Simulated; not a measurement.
# Sb4Be4Na4, PBE: a self-consistent calculation at fixed positions

Program: an electronic-structure code (development build), plane waves with its own PAW datasets. The cell is a slab in vacuum. It was generated, and needn't be a real material.

## Input

Lengths are in Å, energies in eV and positions fractional. Keys for the starting density, mixing and convergence are left out.

```yaml
crystal:
  lattice:
    - [4.075022, 0.0, 0.0]
    - [1.958022, 10.035773, 0.0]
    - [0.0, 0.0, 22.57876703]
  atoms:
    - { symbol: Sb, position: [0.74046, 0.772909, 0.37645988] }
    - { symbol: Sb, position: [0.16131, 0.900351, 0.52289838] }
    - { symbol: Sb, position: [0.463155, 0.290962, 0.39645592] }
    - { symbol: Sb, position: [0.919397, 0.421178, 0.54725482] }
    - { symbol: Be, position: [0.960877, 0.329638, 0.45137923] }
    - { symbol: Be, position: [0.381753, 0.462573, 0.59602155] }
    - { symbol: Be, position: [0.685961, 0.850525, 0.47462858] }
    - { symbol: Be, position: [0.119176, 0.987302, 0.62354012] }
    - { symbol: Na, position: [0.13154, 0.02585, 0.38754112] }
    - { symbol: Na, position: [0.548323, 0.154968, 0.53340618] }
    - { symbol: Na, position: [0.330742, 0.592259, 0.46080014] }
    - { symbol: Na, position: [0.732914, 0.726978, 0.60768845] }
kpoints:
  mp_grid: { grid: [5, 2, 1], shift: [0.0, 0.5, 0.0] }
magnetization:
  spin_polarized: false
scf:
  occupations: { method: fermi_dirac, width: 0.0153 }
  lower_state_search: "off"
hamiltonian:
  pseudopotentials: { kind: paw }
  xc: pbe
efield:
  axis: 3
  dipole_correction: true
  amplitude: 0.212
basis:
  ecutwfc: 420
```

## Result

- Free energy: -32250.5404 eV per cell, -2687.5450 eV per atom (its zero depends on the PAW datasets)
- Energy extrapolated to zero smearing: -32250.5373 eV per cell
- Valence electrons: 104
- k-points at the start of the run: 5
- Spin: not polarised

Electrons near each atom are the smooth valence density's integral over a sphere (radii in Å: Sb 1.40, Be 1.31, Na 1.40). The spheres may overlap, only waves up to 11 Å⁻¹ are summed, and the values aren't ionic charges.

| Atom | Electrons |
|---|---|
| Sb 1 | 13.03 |
| Sb 2 | 13.30 |
| Sb 3 | 13.14 |
| Sb 4 | 13.30 |
| Be 5 | 1.85 |
| Be 6 | 1.63 |
| Be 7 | 1.95 |
| Be 8 | 1.28 |
| Na 9 | 8.22 |
| Na 10 | 8.22 |
| Na 11 | 8.23 |
| Na 12 | 8.19 |

Long-wave Fourier components of the smooth valence density, as its integral over the cell times exp(-iG·r), in electrons:

| h k l | d, Å | Re | Im |
|---|---|---|---|
| 0 0 1 | 22.579 | -89.2 | -12.0 |
| 0 0 2 | 11.289 | 52.5 | 15.0 |
| 0 1 0 | 10.036 | 2.58 | 6.14 |
| 0 1 1 | 9.171 | -2.63 | -7.94 |
| 0 1 -1 | 9.171 | -0.01 | 0.54 |
| 0 0 3 | 7.526 | -12.4 | -5.98 |
| 0 1 2 | 7.501 | 1.11 | 4.23 |
| 0 1 -2 | 7.501 | -3.78 | -7.59 |
| 0 1 3 | 6.021 | 0.55 | 2.09 |
| 0 1 -3 | 6.021 | 5.37 | 9.39 |
| 0 0 4 | 5.645 | -13.9 | -10.7 |
| 0 2 0 | 5.018 | -10.4 | 15.2 |
| 0 1 4 | 4.920 | -1.91 | -7.18 |
| 0 1 -4 | 4.920 | -1.50 | -3.23 |

This state isn't known to be the ground state.
